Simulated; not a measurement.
# Rb2KF6V, r2SCAN +U: a self-consistent calculation at fixed positions

Program: an electronic-structure code (development build), plane waves with its own PAW datasets. The cell is a slab in vacuum. It was generated, and needn't be a real material.

## Input

Lengths are in Å, energies in eV and positions fractional. Keys for the starting density, mixing and convergence are left out.

```yaml
crystal:
  lattice:
    - [6.211826, 0.0, 0.0]
    - [-0.02077, 6.208779, 0.0]
    - [0.0, 0.0, 19.45063801]
  atoms:
    - { symbol: Rb, position: [0.389039, 0.116669, 0.45408728] }
    - { symbol: Rb, position: [0.895704, 0.61282, 0.44840702] }
    - { symbol: K, position: [0.883793, 0.11611, 0.56201222] }
    - { symbol: F, position: [0.591707, 0.836906, 0.56050497] }
    - { symbol: F, position: [0.881981, 0.114868, 0.43700366] }
    - { symbol: F, position: [0.173136, 0.39184, 0.56299634] }
    - { symbol: F, position: [0.382295, 0.607424, 0.46373419] }
    - { symbol: F, position: [0.59491, 0.394583, 0.55980987] }
    - { symbol: F, position: [0.152385, 0.846274, 0.55869421] }
    - { symbol: V, position: [0.375867, 0.602569, 0.5574983] }
kpoints:
  mp_grid: { grid: [3, 3, 1], shift: [0.0, 0.0, 0.0] }
magnetization:
  spin_polarized: true
scf:
  occupations: { method: fermi_dirac }
hamiltonian:
  pseudopotentials: { kind: paw }
  xc: r2scan
  hubbard:
    projectors: all-electron-ortho-atomic
    sites: [{ species: V, l: d, u_eff: 5.41 }]
efield:
  axis: 3
  dipole_correction: true
  amplitude: 0.158
basis:
  ecutwfc: 500
```

## Result

- Free energy: -15883.5556 eV per cell, -1588.3556 eV per atom (its zero depends on the PAW datasets)
- Energy extrapolated to zero smearing: -15883.5556 eV per cell
- Valence electrons: 82
- k-points at the start of the run: 5
- Spin: collinear
- Total spin moment of the cell: about 2.0 μB

Electrons near each atom are the smooth valence density's integral over a sphere (radii in Å: Rb 1.40, K 1.40, F 0.96, V 1.40). The spheres may overlap, only waves up to 11 Å⁻¹ are summed, and the values aren't ionic charges. The spin moments are the program's own, from other spheres that don't overlap.

| Atom | Electrons | Spin moment, μB |
|---|---|---|
| Rb 1 | 7.44 | 0.00 |
| Rb 2 | 7.44 | 0.00 |
| K 3 | 7.93 | 0.00 |
| F 4 | 6.75 | 0.00 |
| F 5 | 6.69 | 0.00 |
| F 6 | 6.80 | 0.00 |
| F 7 | 6.79 | 0.03 |
| F 8 | 6.77 | 0.00 |
| F 9 | 6.74 | -0.01 |
| V 10 | 12.95 | 1.47 |

Eigenvalues of the Hubbard occupation matrices (spin up; spin down):

- V 10 3d: 0.10 0.14 0.23 0.99 0.99; 0.06 0.06 0.08 0.13 0.18

Long-wave Fourier components of the smooth valence density, as its integral over the cell times exp(-iG·r), in electrons:

| h k l | d, Å | Re | Im |
|---|---|---|---|
| 0 0 1 | 19.451 | -76.1 | 8.71 |
| 0 0 2 | 9.725 | 59.8 | -15.6 |
| 0 0 3 | 6.484 | -36.5 | 19.4 |
| 1 0 0 | 6.212 | -6.20 | -6.88 |
| 0 1 0 | 6.209 | -6.56 | 4.11 |
| 1 0 1 | 5.917 | 9.36 | 3.44 |
| 1 0 -1 | 5.917 | 2.92 | 9.98 |
| 0 1 1 | 5.915 | 4.19 | -6.93 |
| 0 1 -1 | 5.915 | 8.48 | -1.24 |
| 1 0 2 | 5.235 | -11.7 | -0.32 |
| 1 0 -2 | 5.235 | -0.17 | -12.0 |
| 0 1 2 | 5.233 | -1.77 | 9.10 |
| 0 1 -2 | 5.233 | -9.58 | -1.14 |
| 0 0 4 | 4.863 | 11.0 | -19.5 |

This state isn't known to be the ground state.
